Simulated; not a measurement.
# YAu3, PBE: a self-consistent calculation at fixed positions

Program: an electronic-structure code (development build), plane waves with its own PAW datasets. The cell is a known structure type with other elements put in, at an estimated volume. It was generated, and needn't be a real material.

## Input

Lengths are in Å, energies in eV and positions fractional. Keys for the starting density, mixing and convergence are left out.

```yaml
crystal:
  lattice:
    - [4.282783, 0.0, 0.0]
    - [0.0, 4.282783, 0.0]
    - [0.0, 0.0, 4.282783]
  atoms:
    - { symbol: "Y", position: [0.0, 0.0, 0.0] }
    - { symbol: Au, position: [0.0, 0.5, 0.5] }
    - { symbol: Au, position: [0.5, 0.0, 0.5] }
    - { symbol: Au, position: [0.5, 0.5, 0.0] }
kpoints:
  mp_grid: { grid: [4, 4, 4], shift: [0.5, 0.5, 0.5] }
magnetization:
  spin_polarized: false
scf:
  occupations: { method: fermi_dirac }
  lower_state_search: "off"
hamiltonian:
  pseudopotentials: { kind: paw }
  xc: pbe
basis:
  ecutwfc: 420
```

## Result

- Free energy: -43298.6437 eV per cell, -10824.6609 eV per atom (its zero depends on the PAW datasets)
- Energy extrapolated to zero smearing: -43298.5732 eV per cell
- Valence electrons: 68
- k-points at the start of the run: 4
- Spin: not polarised

Electrons near each atom are the smooth valence density's integral over a sphere (radii in Å: Y 1.40, Au 1.40). The spheres may overlap, only waves up to 11 Å⁻¹ are summed, and the values aren't ionic charges.

| Atom | Electrons |
|---|---|
| Y 1 | 8.89 |
| Au 2 | 17.86 |
| Au 3 | 17.86 |
| Au 4 | 17.86 |

Long-wave Fourier components of the smooth valence density, as the integral over the cell of the density times exp(-iG·r), in electrons:

| h k l | d, Å | Re | Im |
|---|---|---|---|
| 0 0 1 | 4.283 | -7.61 | 0.00 |
| 0 1 0 | 4.283 | -7.61 | 0.00 |
| 1 0 0 | 4.283 | -7.61 | 0.00 |
| 0 1 1 | 3.028 | -6.54 | 0.00 |
| 0 1 -1 | 3.028 | -6.54 | 0.00 |
| 1 0 1 | 3.028 | -6.54 | 0.00 |
| 1 0 -1 | 3.028 | -6.54 | 0.00 |
| 1 1 0 | 3.028 | -6.54 | 0.00 |
| 1 -1 0 | 3.028 | -6.54 | 0.00 |
| 1 1 1 | 2.473 | 32.7 | 0.00 |
| 1 1 -1 | 2.473 | 32.7 | 0.00 |
| 1 -1 1 | 2.473 | 32.7 | 0.00 |
| 1 -1 -1 | 2.473 | 32.7 | 0.00 |
| 0 0 2 | 2.141 | 26.8 | 0.00 |

This state isn't known to be the ground state.
